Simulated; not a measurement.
# Rh3Ho2, PBE: a self-consistent calculation at fixed positions

Program: an electronic-structure code (development build), plane waves with its own PAW datasets. The cell is a crystal's, with a point defect. It was generated, and needn't be a real material.

## Input

Lengths are in Å, energies in eV and positions fractional. Keys for the starting density, mixing and convergence are left out.

```yaml
crystal:
  lattice:
    - [-0.008184, 3.776588, 3.77449]
    - [3.761688, -0.00679, 3.773097]
    - [3.750056, 3.763562, 0.004843]
  atoms:
    - { symbol: Rh, position: [0.097355, 0.657695, 0.597096] }
    - { symbol: Rh, position: [0.611506, 0.636146, 0.150447] }
    - { symbol: Rh, position: [0.64516, 0.100555, 0.659189] }
    - { symbol: Ho, position: [0.025903, 0.978051, 0.978636] }
    - { symbol: Ho, position: [0.282155, 0.225348, 0.264763] }
kpoints:
  mp_grid: { grid: [4, 4, 4], shift: [0.5, 0.0, 0.0] }
magnetization:
  spin_polarized: false
scf:
  occupations: { method: fermi_dirac }
  lower_state_search: "off"
hamiltonian:
  pseudopotentials: { kind: paw }
  xc: pbe
basis:
  ecutwfc: 420
```

## Result

- Free energy: -41843.8233 eV per cell, -8368.7647 eV per atom (its zero depends on the PAW datasets)
- Energy extrapolated to zero smearing: -41843.0849 eV per cell
- Valence electrons: 93
- k-points at the start of the run: 32
- Spin: not polarised

Electrons near each atom are the smooth valence density's integral over a sphere (radii in Å: Rh 1.40, Ho 1.40). The spheres may overlap, only waves up to 11 Å⁻¹ are summed, and the values aren't ionic charges.

| Atom | Electrons |
|---|---|
| Rh 1 | 16.29 |
| Rh 2 | 16.23 |
| Rh 3 | 16.30 |
| Ho 4 | 19.01 |
| Ho 5 | 19.00 |

Long-wave Fourier components of the smooth valence density, as its integral over the cell times exp(-iG·r), in electrons:

| h k l | d, Å | Re | Im |
|---|---|---|---|
| 1 0 0 | 4.360 | 5.43 | -7.24 |
| 0 1 0 | 4.358 | 13.6 | -0.50 |
| 1 1 1 | 4.347 | -11.3 | -8.28 |
| 0 0 1 | 4.340 | 4.37 | -6.06 |
| 1 0 1 | 3.773 | -6.96 | 16.5 |
| 1 1 0 | 3.771 | 0.27 | 12.8 |
| 0 1 1 | 3.760 | 2.76 | 15.3 |
| 1 -1 0 | 2.671 | 15.0 | -7.46 |
| 2 1 1 | 2.670 | 33.6 | -11.3 |
| 0 1 -1 | 2.665 | 14.9 | -4.81 |
| 1 2 1 | 2.664 | 33.7 | 0.89 |
| 1 0 -1 | 2.662 | 15.0 | -6.44 |
| 1 1 2 | 2.656 | 32.7 | 2.22 |
| 2 0 1 | 2.279 | 20.1 | 12.0 |

This state isn't known to be the ground state.
